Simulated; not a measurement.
# Pd3Tl3Y3, r2SCAN: a self-consistent calculation at fixed positions

Program: an electronic-structure code (development build), plane waves with its own PAW datasets. The cell is a slab in vacuum. It was generated, and needn't be a real material.

## Input

Lengths are in Å, energies in eV and positions fractional. Keys for the starting density, mixing and convergence are left out.

```yaml
crystal:
  lattice:
    - [7.912617, 0.0, 0.0]
    - [4.318158, 6.733977, 0.0]
    - [0.0, 0.0, 19.37650866]
  atoms:
    - { symbol: Pd, position: [0.977483, 0.018985, 0.56132448] }
    - { symbol: Tl, position: [0.232391, 0.734211, 0.47066168] }
    - { symbol: Tl, position: [0.775633, 0.998087, 0.44820508] }
    - { symbol: Tl, position: [0.021958, 0.263627, 0.44369508] }
    - { symbol: Pd, position: [0.367665, 0.297956, 0.43867552] }
    - { symbol: Pd, position: [0.666385, 0.683815, 0.45753461] }
    - { symbol: "Y", position: [0.617663, 0.39882, 0.5448766] }
    - { symbol: "Y", position: [0.37494, 0.027336, 0.54741751] }
    - { symbol: "Y", position: [0.972467, 0.599814, 0.55829534] }
kpoints:
  mp_grid: { grid: [3, 3, 1], shift: [0.5, 0.5, 0.0] }
magnetization:
  spin_polarized: false
scf:
  occupations: { method: fermi_dirac }
  lower_state_search: "off"
hamiltonian:
  pseudopotentials: { kind: paw }
  xc: r2scan
efield:
  axis: 3
  dipole_correction: true
basis:
  ecutwfc: 500
```

## Result

- Free energy: -66909.5006 eV per cell, -7434.3890 eV per atom (its zero depends on the PAW datasets)
- Energy extrapolated to zero smearing: -66909.3653 eV per cell
- Valence electrons: 126
- k-points at the start of the run: 5
- Spin: not polarised

Electrons near each atom are the smooth valence density's integral over a sphere (radii in Å: Pd 1.40, Tl 1.40, Y 1.40). The spheres may overlap, only waves up to 11 Å⁻¹ are summed, and the values aren't ionic charges.

| Atom | Electrons |
|---|---|
| Pd 1 | 17.24 |
| Tl 2 | 11.33 |
| Tl 3 | 11.31 |
| Tl 4 | 11.28 |
| Pd 5 | 17.13 |
| Pd 6 | 17.17 |
| Y 7 | 8.70 |
| Y 8 | 8.67 |
| Y 9 | 8.66 |

Long-wave Fourier components of the smooth valence density, as the integral over the cell of the density times exp(-iG·r), in electrons:

| h k l | d, Å | Re | Im |
|---|---|---|---|
| 0 0 1 | 19.377 | -117 | -5.64 |
| 0 0 2 | 9.688 | 94.0 | 10.8 |
| 1 1 0 | 6.980 | 2.25 | 1.57 |
| 0 1 0 | 6.734 | 8.39 | -4.14 |
| 1 0 0 | 6.661 | 7.02 | 4.03 |
| 1 1 1 | 6.567 | -0.06 | 6.67 |
| 1 1 -1 | 6.567 | -4.54 | -8.73 |
| 0 0 3 | 6.459 | -61.6 | -14.9 |
| 0 1 1 | 6.361 | -10.4 | 7.64 |
| 0 1 -1 | 6.361 | -4.66 | -1.84 |
| 1 0 1 | 6.299 | -7.08 | 3.46 |
| 1 0 -1 | 6.299 | -4.86 | -11.1 |
| 1 1 2 | 5.663 | -1.49 | -14.3 |
| 1 1 -2 | 5.663 | 6.37 | 13.5 |

This state isn't known to be the ground state.
